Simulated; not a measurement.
# MoF2CO, HSE06: a self-consistent calculation at fixed positions

Program: an electronic-structure code (development build), plane waves with its own PAW datasets. The system is an isolated atom, molecule or cluster in a periodic box.

## Input

Lengths are in Å, energies in eV and positions fractional. Keys for the starting density, mixing and convergence are left out.

```yaml
crystal:
  lattice:
    - [12.030603, 0.0, 0.0]
    - [0.0, 13.816533, 0.0]
    - [0.0, 0.0, 13.906833]
  atoms:
    - { symbol: Mo, position: [0.48841013, 0.516044541, 0.535589833], spin: 2 }
    - { symbol: F, position: [0.415132983, 0.638527246, 0.537694118] }
    - { symbol: F, position: [0.584867017, 0.481631948, 0.640874367] }
    - { symbol: C, position: [0.463171559, 0.416039833, 0.419810863] }
    - { symbol: O, position: [0.445112894, 0.361472754, 0.359125633] }
kpoints:
  mp_grid: { grid: [1, 1, 1], shift: [0, 0, 0] }
magnetization:
  spin_polarized: true
scf:
  occupations: { method: gaussian, width: 0.0419 }
hamiltonian:
  pseudopotentials: { kind: paw }
  xc: hse06
basis:
  ecutwfc: 420
```

## Result

- Free energy: -7388.7397 eV per cell, -1477.7479 eV per atom (its zero depends on the PAW datasets)
- Valence electrons: 38
- k-points at the start of the run: 1
- Spin: collinear
- Total spin moment of the cell: about 4.0 μB

Electrons near each atom are the smooth valence density's integral over a sphere (radii in Å: Mo 1.40, F 0.96, C 1.06, O 0.95). The spheres may overlap, only waves up to 11 Å⁻¹ are summed, and the values aren't ionic charges. The spin moments are the program's own, from other spheres that don't overlap.

| Atom | Electrons | Spin moment, μB |
|---|---|---|
| Mo 1 | 12.63 | 1.54 |
| F 2 | 6.73 | 0.07 |
| F 3 | 6.72 | 0.07 |
| C 4 | 4.78 | 0.02 |
| O 5 | 5.97 | 0.11 |

Long-wave Fourier components of the smooth valence density, as its integral over the cell times exp(-iG·r), in electrons:

| h k l | d, Å | Re | Im |
|---|---|---|---|
| 0 0 1 | 13.907 | -31.3 | 3.65 |
| 0 1 0 | 13.816 | -31.8 | -0.54 |
| 1 0 0 | 12.031 | -34.4 | -3.81 |
| 0 1 1 | 9.802 | 21.1 | -6.31 |
| 0 1 -1 | 9.802 | 31.6 | 3.31 |
| 1 0 1 | 9.098 | 24.8 | 1.23 |
| 1 0 -1 | 9.098 | 32.2 | 6.98 |
| 1 1 0 | 9.073 | 30.3 | 2.48 |
| 1 -1 0 | 9.073 | 27.6 | 0.80 |
| 1 1 1 | 7.599 | -17.6 | 5.12 |
| 1 1 -1 | 7.599 | -33.9 | -7.57 |
| 1 -1 1 | 7.599 | -23.9 | -1.62 |
| 1 -1 -1 | 7.599 | -20.9 | -4.98 |
| 0 0 2 | 6.953 | 16.3 | -6.47 |

This state isn't known to be the ground state.
